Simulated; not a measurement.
# Zr2W4, r2SCAN with spin-orbit coupling: a self-consistent calculation at fixed positions

Program: an electronic-structure code (development build), plane waves with its own PAW datasets. The cell matches entry 1539740 of the Crystallography Open Database, at 1.010 times its volume per atom.

## Input

Lengths are in Å, energies in eV and positions fractional. Keys for the starting density, mixing and convergence are left out.

```yaml
crystal:
  lattice:
    - [0.0, 3.820123, 3.820123]
    - [3.820123, 0.0, 3.820123]
    - [3.820123, 3.820123, 0.0]
  atoms:
    - { symbol: Zr, position: [0.0, 0.0, 0.0] }
    - { symbol: Zr, position: [0.25, 0.25, 0.25] }
    - { symbol: W, position: [0.625, 0.625, 0.625] }
    - { symbol: W, position: [0.125, 0.625, 0.625] }
    - { symbol: W, position: [0.625, 0.625, 0.125] }
    - { symbol: W, position: [0.625, 0.125, 0.625] }
kpoints:
  mp_grid: { grid: [4, 4, 4], shift: [0.0, 0.0, 0.0] }
magnetization:
  noncollinear: true
  spin_orbit: true
scf:
  occupations: { method: fermi_dirac }
hamiltonian:
  pseudopotentials: { kind: paw_fr }
  xc: r2scan
basis:
  ecutwfc: 500
```

## Result

- Free energy: -49873.3305 eV per cell, -8312.2218 eV per atom (its zero depends on the PAW datasets)
- Energy extrapolated to zero smearing: -49873.3057 eV per cell
- Valence electrons: 80
- k-points at the start of the run: 8
- Spin: spinor wavefunctions, with every site's spin moment under 0.01 μB

Electrons near each atom are the smooth valence density's integral over a sphere (radii in Å: Zr 1.40, W 1.40). The spheres may overlap, only waves up to 11 Å⁻¹ are summed, and the values aren't ionic charges.

| Atom | Electrons |
|---|---|
| Zr 1 | 9.93 |
| Zr 2 | 9.93 |
| W 3 | 12.64 |
| W 4 | 12.64 |
| W 5 | 12.64 |
| W 6 | 12.64 |

Long-wave Fourier components of the smooth valence density, as its integral over the cell times exp(-iG·r), in electrons:

| h k l | d, Å | Re | Im |
|---|---|---|---|
| 0 0 1 | 4.411 | -6.08 | 6.08 |
| 0 1 0 | 4.411 | -6.08 | 6.08 |
| 1 0 0 | 4.411 | -6.08 | 6.08 |
| 1 1 1 | 4.411 | -6.08 | -6.08 |
| 0 1 -1 | 2.701 | 10.3 | 0.00 |
| 1 0 -1 | 2.701 | 10.3 | 0.00 |
| 1 1 2 | 2.701 | 10.3 | 0.00 |
| 1 2 1 | 2.701 | 10.3 | 0.00 |
| 1 -1 0 | 2.701 | 10.3 | 0.00 |
| 2 1 1 | 2.701 | 10.3 | 0.00 |
| 0 1 2 | 2.304 | 11.1 | 11.1 |
| 0 2 1 | 2.304 | 11.1 | 11.1 |
| 1 0 2 | 2.304 | 11.1 | 11.1 |
| 1 1 -1 | 2.304 | 11.1 | -11.1 |

This state isn't known to be the ground state.
